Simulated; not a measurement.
# K2RuSe2, PBEsol with spin-orbit coupling: a self-consistent calculation at fixed positions

Program: an electronic-structure code (development build), plane waves with its own PAW datasets. The cell is a known structure type with other elements put in, then strained and with its atoms displaced. It was generated, and needn't be a real material.

## Input

Lengths are in Å, energies in eV and positions fractional. Keys for the starting density, mixing and convergence are left out.

```yaml
crystal:
  lattice:
    - [-0.006104, -0.016431, 3.606295]
    - [4.707092, -3.561022, 1.811383]
    - [4.706287, 3.551878, -1.827315]
  atoms:
    - { symbol: K, position: [0.438119, 0.710452, 0.692904] }
    - { symbol: K, position: [0.487174, 0.305948, 0.321098] }
    - { symbol: Ru, position: [0.034136, 0.998967, 0.017161], spin: 2, spin_axis: [0.76242, 0.5754, -0.29602] }
    - { symbol: Se, position: [0.647597, 0.790633, 0.222474] }
    - { symbol: Se, position: [0.273733, 0.208324, 0.789228] }
kpoints:
  mp_grid: { grid: [6, 3, 3], shift: [0.0, 0.0, 0.5] }
magnetization:
  noncollinear: true
  spin_orbit: true
scf:
  occupations: { method: methfessel_paxton, width: 0.0194 }
hamiltonian:
  pseudopotentials: { kind: paw_fr }
  xc: pbesol
basis:
  ecutwfc: 420
```

## Result

- Free energy: -19700.1762 eV per cell, -3940.0352 eV per atom (its zero depends on the PAW datasets)
- Energy extrapolated to zero smearing: -19700.1763 eV per cell
- Valence electrons: 66
- k-points at the start of the run: 54
- Spin: spinor wavefunctions
- Total spin moment of the cell: about (0.1, 0.0, 0.1) μB

Electrons near each atom are the smooth valence density's integral over a sphere (radii in Å: K 1.40, Ru 1.40, Se 1.40). The spheres may overlap, only waves up to 11 Å⁻¹ are summed, and the values aren't ionic charges. The spin moments are the program's own, under a smooth weight round each atom that overlaps its neighbours', so an atom can show some of a neighbour's spin and they needn't add up to the total.

| Atom | Electrons | Spin moment (x, y, z), μB |
|---|---|---|
| K 1 | 7.89 | 0.00, 0.00, 0.00 |
| K 2 | 7.89 | 0.00, 0.00, 0.00 |
| Ru 3 | 15.66 | 0.04, -0.01, 0.04 |
| Se 4 | 15.59 | 0.01, 0.00, 0.01 |
| Se 5 | 15.30 | 0.01, 0.00, 0.00 |

Long-wave Fourier components of the smooth valence density, as its integral over the cell times exp(-iG·r), in electrons:

| h k l | d, Å | Re | Im |
|---|---|---|---|
| 0 1 0 | 5.672 | 16.7 | 0.32 |
| 0 0 1 | 5.661 | 13.9 | -1.44 |
| 0 1 1 | 4.707 | 29.5 | -1.21 |
| 0 1 -1 | 3.548 | 1.07 | 0.34 |
| 1 0 -1 | 3.371 | -8.85 | -6.88 |
| 1 1 0 | 3.364 | -7.24 | -7.11 |
| 1 1 -1 | 3.227 | -1.69 | -3.89 |
| 1 0 0 | 3.203 | -8.68 | -6.84 |
| 0 2 1 | 2.872 | 23.5 | -2.22 |
| 0 1 2 | 2.868 | 20.8 | -3.34 |
| 0 2 0 | 2.836 | -16.9 | 0.83 |
| 0 0 2 | 2.831 | -16.7 | 0.03 |
| 1 0 -2 | 2.664 | 15.0 | 2.11 |
| 1 2 0 | 2.659 | 12.5 | -1.48 |

This state isn't known to be the ground state.
